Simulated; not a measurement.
# K2P2Mn2, PBE: a self-consistent calculation at fixed positions

Program: an electronic-structure code (development build), plane waves with its own PAW datasets. The cell is disordered. It was generated, and needn't be a real material.

## Input

Lengths are in Å, energies in eV and positions fractional. Keys for the starting density, mixing and convergence are left out.

```yaml
crystal:
  lattice:
    - [4.19306, -0.271256, 0.146735]
    - [-1.051838, 5.815811, -0.92355]
    - [-1.309345, 0.602269, 5.999425]
  atoms:
    - { symbol: K, position: [0.770365, 0.102556, 0.120534] }
    - { symbol: K, position: [0.541939, 0.597484, 0.551644] }
    - { symbol: P, position: [0.115536, 0.8177, 0.898947] }
    - { symbol: P, position: [0.97404, 0.656245, 0.2225] }
    - { symbol: Mn, position: [0.215021, 0.072135, 0.58018] }
    - { symbol: Mn, position: [0.372746, 0.487182, 0.026065] }
kpoints:
  mp_grid: { grid: [5, 3, 3], shift: [0.0, 0.0, 0.0] }
magnetization:
  spin_polarized: false
scf:
  occupations: { method: fermi_dirac }
  lower_state_search: "off"
hamiltonian:
  pseudopotentials: { kind: paw }
  xc: pbe
basis:
  ecutwfc: 420
```

## Result

- Free energy: -12377.4444 eV per cell, -2062.9074 eV per atom (its zero depends on the PAW datasets)
- Energy extrapolated to zero smearing: -12377.1664 eV per cell
- Valence electrons: 58
- k-points at the start of the run: 23
- Spin: not polarised

Electrons near each atom are the smooth valence density's integral over a sphere (radii in Å: K 1.40, P 1.39, Mn 1.40). The spheres may overlap, only waves up to 11 Å⁻¹ are summed, and the values aren't ionic charges.

| Atom | Electrons |
|---|---|
| K 1 | 7.96 |
| K 2 | 7.96 |
| P 3 | 4.41 |
| P 4 | 4.42 |
| Mn 5 | 13.90 |
| Mn 6 | 14.11 |

Long-wave Fourier components of the smooth valence density, as its integral over the cell times exp(-iG·r), in electrons:

| h k l | d, Å | Re | Im |
|---|---|---|---|
| 0 0 1 | 6.052 | 3.69 | 0.06 |
| 0 1 0 | 5.789 | -2.00 | -0.39 |
| 0 1 -1 | 4.328 | -11.7 | -4.54 |
| 0 1 1 | 4.052 | -12.6 | 4.45 |
| 1 0 0 | 4.000 | -6.08 | -13.9 |
| 1 -1 0 | 3.762 | 16.9 | 1.07 |
| 1 0 -1 | 3.682 | -11.4 | 4.30 |
| 1 -1 -1 | 3.417 | -13.0 | 8.49 |
| 1 0 1 | 3.074 | 5.16 | 2.37 |
| 0 0 2 | 3.026 | 18.4 | -19.3 |
| 1 -1 1 | 3.012 | 2.14 | 19.3 |
| 1 1 0 | 2.962 | 11.3 | -0.44 |
| 0 2 0 | 2.895 | 17.7 | -16.0 |
| 1 1 -1 | 2.869 | -1.48 | 24.6 |

This state isn't known to be the ground state.
